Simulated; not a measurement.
# Ru2F6, PBE: a self-consistent calculation at fixed positions

Program: an electronic-structure code (development build), plane waves with its own PAW datasets. The cell matches entry 2310598 of the Crystallography Open Database, at 1.047 times its volume per atom.

## Input

Lengths are in Å, energies in eV and positions fractional. Keys for the starting density, mixing and convergence are left out.

```yaml
crystal:
  lattice:
    - [0.0, -2.838685, 4.168672]
    - [2.315896, -1.64156, -4.168672]
    - [3.175706, 1.64156, 4.168672]
  atoms:
    - { symbol: Ru, position: [0.0, 0.0, 0.0], spin: 2, spin_axis: [0.43344, 0.18009, 0.883] }
    - { symbol: Ru, position: [0.5, 0.5, 0.5], spin: 2, spin_axis: [-0.83676, 0.5275, 0.14687] }
    - { symbol: F, position: [0.4, 0.9, 0.75] }
    - { symbol: F, position: [0.1, 0.25, 0.75] }
    - { symbol: F, position: [0.75, 0.6, 0.75] }
    - { symbol: F, position: [0.6, 0.1, 0.25] }
    - { symbol: F, position: [0.9, 0.75, 0.25] }
    - { symbol: F, position: [0.25, 0.4, 0.25] }
kpoints:
  mp_grid: { grid: [4, 4, 4], shift: [0.0, 0.0, 0.0] }
magnetization:
  noncollinear: true
  spin_orbit: false
scf:
  occupations: { method: fermi_dirac }
hamiltonian:
  pseudopotentials: { kind: paw }
  xc: pbe
basis:
  ecutwfc: 420
```

## Result

- Free energy: -16603.5654 eV per cell, -2075.4457 eV per atom (its zero depends on the PAW datasets)
- Energy extrapolated to zero smearing: -16603.4803 eV per cell
- Valence electrons: 74
- k-points at the start of the run: 64 (the crystal's symmetry wasn't imposed)
- Spin: spinor wavefunctions
- Total spin moment of the cell: about (-0.6, 1.0, 1.5) μB

Electrons near each atom are the smooth valence density's integral over a sphere (radii in Å: Ru 1.40, F 0.96). The spheres may overlap, only waves up to 11 Å⁻¹ are summed, and the values aren't ionic charges. The spin moments are the program's own, under a smooth weight round each atom that overlaps its neighbours', so an atom can show some of a neighbour's spin and they needn't add up to the total.

| Atom | Electrons | Spin moment (x, y, z), μB |
|---|---|---|
| Ru 1 | 15.26 | -0.21, 0.37, 0.54 |
| Ru 2 | 15.26 | -0.21, 0.37, 0.54 |
| F 3 | 6.71 | -0.04, 0.07, 0.10 |
| F 4 | 6.71 | -0.04, 0.07, 0.10 |
| F 5 | 6.71 | -0.04, 0.07, 0.10 |
| F 6 | 6.71 | -0.04, 0.07, 0.10 |
| F 7 | 6.71 | -0.04, 0.07, 0.10 |
| F 8 | 6.71 | -0.04, 0.07, 0.10 |

Long-wave Fourier components of the smooth valence density, as its integral over the cell times exp(-iG·r), in electrons:

| h k l | d, Å | Re | Im |
|---|---|---|---|
| 1 0 1 | 3.703 | 24.1 | 0.00 |
| 1 -1 0 | 3.703 | 24.1 | 0.00 |
| 0 1 -1 | 3.703 | 24.1 | 0.00 |
| 1 0 -1 | 2.728 | 15.6 | 0.00 |
| 0 1 1 | 2.728 | 15.6 | 0.00 |
| 1 -1 2 | 2.728 | 15.6 | 0.00 |
| 1 1 0 | 2.522 | 1.58 | 0.00 |
| 2 -1 1 | 2.522 | 1.58 | 0.00 |
| 1 -2 1 | 2.522 | 1.58 | 0.00 |
| 0 0 2 | 2.328 | -12.8 | 0.00 |
| 2 -1 0 | 2.217 | 22.5 | 0.00 |
| 1 1 1 | 2.217 | 22.5 | 0.00 |
| 1 1 -1 | 2.217 | -22.5 | 0.00 |
| 1 -2 0 | 2.217 | -22.5 | 0.00 |

This state isn't known to be the ground state.
